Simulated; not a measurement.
# Pt4In2Sr4, r2SCAN: a self-consistent calculation at fixed positions

Program: an electronic-structure code (development build), plane waves with its own PAW datasets. The cell matches entry 7222640 of the Crystallography Open Database, at 1.045 times its volume per atom.

## Input

Lengths are in Å, energies in eV and positions fractional. Keys for the starting density, mixing and convergence are left out.

```yaml
crystal:
  lattice:
    - [5.210304, 3.039513, 0.0]
    - [5.210304, -3.039513, 0.0]
    - [1.919876, 0.0, -8.204778]
  atoms:
    - { symbol: Pt, position: [0.27382, 0.99836, 0.99744] }
    - { symbol: Pt, position: [0.00164, 0.72618, 0.50256] }
    - { symbol: Pt, position: [0.72618, 0.00164, 0.00256] }
    - { symbol: Pt, position: [0.99836, 0.27382, 0.49744] }
    - { symbol: In, position: [0.1312, 0.8688, 0.75] }
    - { symbol: In, position: [0.8688, 0.1312, 0.25] }
    - { symbol: Sr, position: [0.49302, 0.21062, 0.64778] }
    - { symbol: Sr, position: [0.78938, 0.50698, 0.85222] }
    - { symbol: Sr, position: [0.50698, 0.78938, 0.35222] }
    - { symbol: Sr, position: [0.21062, 0.49302, 0.14778] }
kpoints:
  mp_grid: { grid: [4, 4, 3], shift: [0.0, 0.0, 0.0] }
magnetization:
  spin_polarized: false
scf:
  occupations: { method: fermi_dirac, width: 0.0188 }
  lower_state_search: "off"
hamiltonian:
  pseudopotentials: { kind: paw }
  xc: r2scan
basis:
  ecutwfc: 500
```

## Result

- Free energy: -75600.3886 eV per cell, -7560.0389 eV per atom (its zero depends on the PAW datasets)
- Energy extrapolated to zero smearing: -75600.3845 eV per cell
- Valence electrons: 138
- k-points at the start of the run: 17
- Spin: not polarised

Electrons near each atom are the smooth valence density's integral over a sphere (radii in Å: Pt 1.40, In 1.40, Sr 1.40). The spheres may overlap, only waves up to 11 Å⁻¹ are summed, and the values aren't ionic charges.

| Atom | Electrons |
|---|---|
| Pt 1 | 16.97 |
| Pt 2 | 16.97 |
| Pt 3 | 16.97 |
| Pt 4 | 16.97 |
| In 5 | 11.56 |
| In 6 | 11.56 |
| Sr 7 | 8.04 |
| Sr 8 | 8.04 |
| Sr 9 | 8.04 |
| Sr 10 | 8.04 |

Long-wave Fourier components of the smooth valence density, as its integral over the cell times exp(-iG·r), in electrons:

| h k l | d, Å | Re | Im |
|---|---|---|---|
| 0 1 0 | 5.215 | 29.3 | 0.00 |
| 1 0 0 | 5.215 | 29.3 | 0.00 |
| 1 1 0 | 5.073 | 4.31 | 0.00 |
| 0 1 1 | 4.655 | 18.1 | 0.00 |
| 1 0 1 | 4.655 | -18.1 | 0.00 |
| 0 1 -1 | 4.185 | 27.7 | 0.00 |
| 1 0 -1 | 4.185 | -27.7 | 0.00 |
| 0 0 2 | 4.102 | 28.7 | 0.00 |
| 1 1 2 | 3.618 | -0.50 | 0.00 |
| 0 1 2 | 3.425 | 1.95 | 0.00 |
| 1 0 2 | 3.425 | 1.95 | 0.00 |
| 0 1 -2 | 3.055 | 19.0 | 0.00 |
| 1 0 -2 | 3.055 | 19.0 | 0.00 |
| 1 -1 0 | 3.039 | -12.1 | 0.00 |

This state isn't known to be the ground state.
